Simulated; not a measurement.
# P4S4Co6, a composed functional: a self-consistent calculation at fixed positions

Program: an electronic-structure code (development build), plane waves with its own PAW datasets. The cell is a known structure type with other elements put in, at an estimated volume. It was generated, and needn't be a real material.

## Input

Lengths are in Å, energies in eV and positions fractional. Keys for the starting density, mixing and convergence are left out.

```yaml
crystal:
  lattice:
    - [-3.785926, 3.785926, 3.785926]
    - [3.785926, -3.785926, 3.785926]
    - [3.785926, 3.785926, -3.785926]
  atoms:
    - { symbol: P, position: [0.08, 0.08, 0.08] }
    - { symbol: P, position: [0.5, 0.0, 0.42] }
    - { symbol: P, position: [0.42, 0.5, 0.0] }
    - { symbol: P, position: [0.0, 0.42, 0.5] }
    - { symbol: S, position: [0.576, 0.576, 0.576] }
    - { symbol: S, position: [0.5, 0.0, 0.924] }
    - { symbol: S, position: [0.924, 0.5, 0.0] }
    - { symbol: S, position: [0.0, 0.924, 0.5] }
    - { symbol: Co, position: [0.25, 0.578, 0.328] }
    - { symbol: Co, position: [0.75, 0.922, 0.172] }
    - { symbol: Co, position: [0.328, 0.25, 0.578] }
    - { symbol: Co, position: [0.172, 0.75, 0.922] }
    - { symbol: Co, position: [0.578, 0.328, 0.25] }
    - { symbol: Co, position: [0.922, 0.172, 0.75] }
kpoints:
  mp_grid: { grid: [4, 4, 4], shift: [0.5, 0.5, 0.5] }
magnetization:
  spin_polarized: false
scf:
  occupations: { method: fermi_dirac }
  lower_state_search: "off"
hamiltonian:
  pseudopotentials: { kind: paw }
  xc: { exchange: r2scan, correlation: pbe }
basis:
  ecutwfc: 500
```

## Result

- Free energy: -37443.5603 eV per cell, -2674.5400 eV per atom (its zero depends on the PAW datasets)
- Energy extrapolated to zero smearing: -37443.3237 eV per cell
- Valence electrons: 146
- k-points at the start of the run: 7
- Spin: not polarised

Electrons near each atom are the smooth valence density's integral over a sphere (radii in Å: P 1.39, S 1.32, Co 1.39). The spheres may overlap, only waves up to 11 Å⁻¹ are summed, and the values aren't ionic charges.

| Atom | Electrons |
|---|---|
| P 1 | 4.37 |
| P 2 | 4.37 |
| P 3 | 4.37 |
| P 4 | 4.37 |
| S 5 | 5.46 |
| S 6 | 5.46 |
| S 7 | 5.46 |
| S 8 | 5.46 |
| Co 9 | 16.80 |
| Co 10 | 16.80 |
| Co 11 | 16.80 |
| Co 12 | 16.80 |
| Co 13 | 16.80 |
| Co 14 | 16.80 |

Long-wave Fourier components of the smooth valence density, as its integral over the cell times exp(-iG·r), in electrons:

| h k l | d, Å | Re | Im |
|---|---|---|---|
| 1 0 0 | 5.354 | 0.00 | -11.7 |
| 0 0 1 | 5.354 | 0.00 | -11.7 |
| 0 1 0 | 5.354 | 0.00 | -11.7 |
| 0 1 -1 | 5.354 | 0.00 | 11.7 |
| 1 0 -1 | 5.354 | 0.00 | -11.7 |
| 1 -1 0 | 5.354 | 0.00 | 11.7 |
| 1 1 -1 | 3.786 | -19.1 | 0.00 |
| 1 -1 1 | 3.786 | -19.1 | 0.00 |
| 1 -1 -1 | 3.786 | -19.1 | 0.00 |
| 0 1 -2 | 3.091 | 19.2 | 30.8 |
| 0 2 -1 | 3.091 | -19.2 | 30.8 |
| 1 0 1 | 3.091 | 19.2 | 30.8 |
| 1 1 0 | 3.091 | 19.2 | 30.8 |
| 1 1 -2 | 3.091 | -19.2 | -30.8 |

This state isn't known to be the ground state.
